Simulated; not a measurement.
# Ag4Lu, r2SCAN: a self-consistent calculation at fixed positions

Program: an electronic-structure code (development build), plane waves with its own PAW datasets. The cell is a known structure type with other elements put in, at an estimated volume, with no exact symmetry. It was generated, and needn't be a real material.

## Input

Lengths are in Å, energies in eV and positions fractional. Keys for the starting density, mixing and convergence are left out.

```yaml
crystal:
  lattice:
    - [-0.01270926, -0.02163768, 4.30612832]
    - [3.4867408, -3.40516341, 2.16022451]
    - [3.50388355, 3.4095959, -2.18061131]
  atoms:
    - { symbol: Ag, position: [0.376859, 0.804623, 0.602259] }
    - { symbol: Ag, position: [0.235231, 0.3851, 0.795733] }
    - { symbol: Ag, position: [0.592554, 0.199891, 0.401515] }
    - { symbol: Ag, position: [0.819297, 0.607514, 0.210149] }
    - { symbol: Lu, position: [0.994331, 0.0105, 0.003437] }
kpoints:
  mp_grid: { grid: [5, 4, 4], shift: [0.0, 0.5, 0.0] }
magnetization:
  spin_polarized: false
scf:
  occupations: { method: gaussian, width: 0.1911 }
  lower_state_search: "off"
hamiltonian:
  pseudopotentials: { kind: paw }
  xc: r2scan
basis:
  ecutwfc: 500
```

## Result

- Free energy: -45160.1917 eV per cell, -9032.0383 eV per atom (its zero depends on the PAW datasets)
- Energy extrapolated to zero smearing: -45160.1737 eV per cell
- Valence electrons: 101
- k-points at the start of the run: 40
- Spin: not polarised

Electrons near each atom are the smooth valence density's integral over a sphere (radii in Å: Ag 1.40, Lu 1.40). The spheres may overlap, only waves up to 11 Å⁻¹ are summed, and the values aren't ionic charges.

| Atom | Electrons |
|---|---|
| Ag 1 | 18.06 |
| Ag 2 | 18.06 |
| Ag 3 | 18.07 |
| Ag 4 | 18.05 |
| Lu 5 | 22.77 |

Long-wave Fourier components of the smooth valence density, as its integral over the cell times exp(-iG·r), in electrons:

| h k l | d, Å | Re | Im |
|---|---|---|---|
| 0 0 1 | 4.875 | 3.63 | -0.31 |
| 0 1 0 | 4.869 | 6.81 | -2.11 |
| 1 0 -1 | 3.676 | 1.88 | 5.67 |
| 1 1 0 | 3.657 | 5.40 | 3.70 |
| 1 1 -1 | 3.654 | 4.67 | -3.63 |
| 1 0 0 | 3.620 | 4.03 | -2.72 |
| 0 1 1 | 3.495 | 7.21 | -0.97 |
| 0 1 -1 | 3.396 | 3.77 | -1.79 |
| 1 0 -2 | 2.533 | 7.59 | 4.28 |
| 1 -1 -1 | 2.520 | 57.9 | 0.76 |
| 1 2 0 | 2.519 | 58.4 | -2.69 |
| 1 1 1 | 2.509 | 4.86 | 2.41 |
| 1 1 -2 | 2.506 | 58.2 | 0.08 |
| 1 2 -1 | 2.498 | 5.65 | -3.33 |

This state isn't known to be the ground state.
